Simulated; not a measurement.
# Li5Se6Re, PBE: a self-consistent calculation at fixed positions

Program: an electronic-structure code (development build), plane waves with its own PAW datasets. The cell is a known structure type with other elements put in, then strained and with its atoms displaced. It was generated, and needn't be a real material.

## Input

Lengths are in Å, energies in eV and positions fractional. Keys for the starting density, mixing and convergence are left out.

```yaml
crystal:
  lattice:
    - [3.300104, 5.458426, -0.156931]
    - [3.181163, -5.389391, -0.022546]
    - [2.392246, 0.096326, -5.857961]
  atoms:
    - { symbol: Li, position: [0.682424, 0.342965, 0.972553] }
    - { symbol: Li, position: [0.311635, 0.703371, 0.010689] }
    - { symbol: Li, position: [0.845735, 0.243685, 0.523442] }
    - { symbol: Li, position: [0.181355, 0.878126, 0.490263] }
    - { symbol: Se, position: [0.626685, 0.945743, 0.226685] }
    - { symbol: Se, position: [0.039781, 0.354523, 0.717395] }
    - { symbol: Se, position: [0.408084, 0.087565, 0.783159] }
    - { symbol: Se, position: [0.874153, 0.599229, 0.248844] }
    - { symbol: Se, position: [0.762266, 0.810149, 0.788334] }
    - { symbol: Se, position: [0.206771, 0.197963, 0.266037] }
    - { symbol: Li, position: [0.478294, 0.457655, 0.479571] }
    - { symbol: Re, position: [0.02719, 0.018686, 0.99748] }
kpoints:
  mp_grid: { grid: [4, 4, 3], shift: [0.0, 0.0, 0.5] }
magnetization:
  spin_polarized: false
scf:
  occupations: { method: fermi_dirac }
  lower_state_search: "off"
hamiltonian:
  pseudopotentials: { kind: paw }
  xc: pbe
basis:
  ecutwfc: 420
```

## Result

- Free energy: -44710.8334 eV per cell, -3725.9028 eV per atom (its zero depends on the PAW datasets)
- Energy extrapolated to zero smearing: -44710.7355 eV per cell
- Valence electrons: 126
- k-points at the start of the run: 26
- Spin: not polarised

Electrons near each atom are the smooth valence density's integral over a sphere (radii in Å: Li 1.40, Se 1.40, Re 1.40). The spheres may overlap, only waves up to 11 Å⁻¹ are summed, and the values aren't ionic charges.

| Atom | Electrons |
|---|---|
| Li 1 | 3.00 |
| Li 2 | 2.93 |
| Li 3 | 3.72 |
| Li 4 | 3.01 |
| Se 5 | 15.15 |
| Se 6 | 15.27 |
| Se 7 | 15.33 |
| Se 8 | 15.25 |
| Se 9 | 15.10 |
| Se 10 | 15.17 |
| Li 11 | 3.07 |
| Re 12 | 14.02 |

Long-wave Fourier components of the smooth valence density, as its integral over the cell times exp(-iG·r), in electrons:

| h k l | d, Å | Re | Im |
|---|---|---|---|
| 0 0 1 | 5.788 | 14.2 | -0.49 |
| 1 -1 0 | 5.422 | 16.3 | 0.14 |
| 1 0 0 | 5.227 | 16.6 | 6.72 |
| 0 1 0 | 5.182 | 24.1 | -8.26 |
| 1 0 1 | 4.868 | 5.82 | 3.21 |
| 0 1 1 | 4.747 | 22.2 | 8.27 |
| 1 -1 1 | 4.005 | 2.89 | -6.47 |
| 1 -1 -1 | 3.910 | 14.0 | 1.98 |
| 0 1 -1 | 3.337 | 8.49 | 3.28 |
| 1 0 -1 | 3.321 | -0.52 | 3.66 |
| 1 1 1 | 3.219 | 2.75 | 3.01 |
| 2 -1 0 | 3.101 | 5.60 | 0.51 |
| 1 -2 0 | 3.072 | 8.04 | 1.85 |
| 1 0 2 | 3.050 | 2.14 | -14.2 |

This state isn't known to be the ground state.
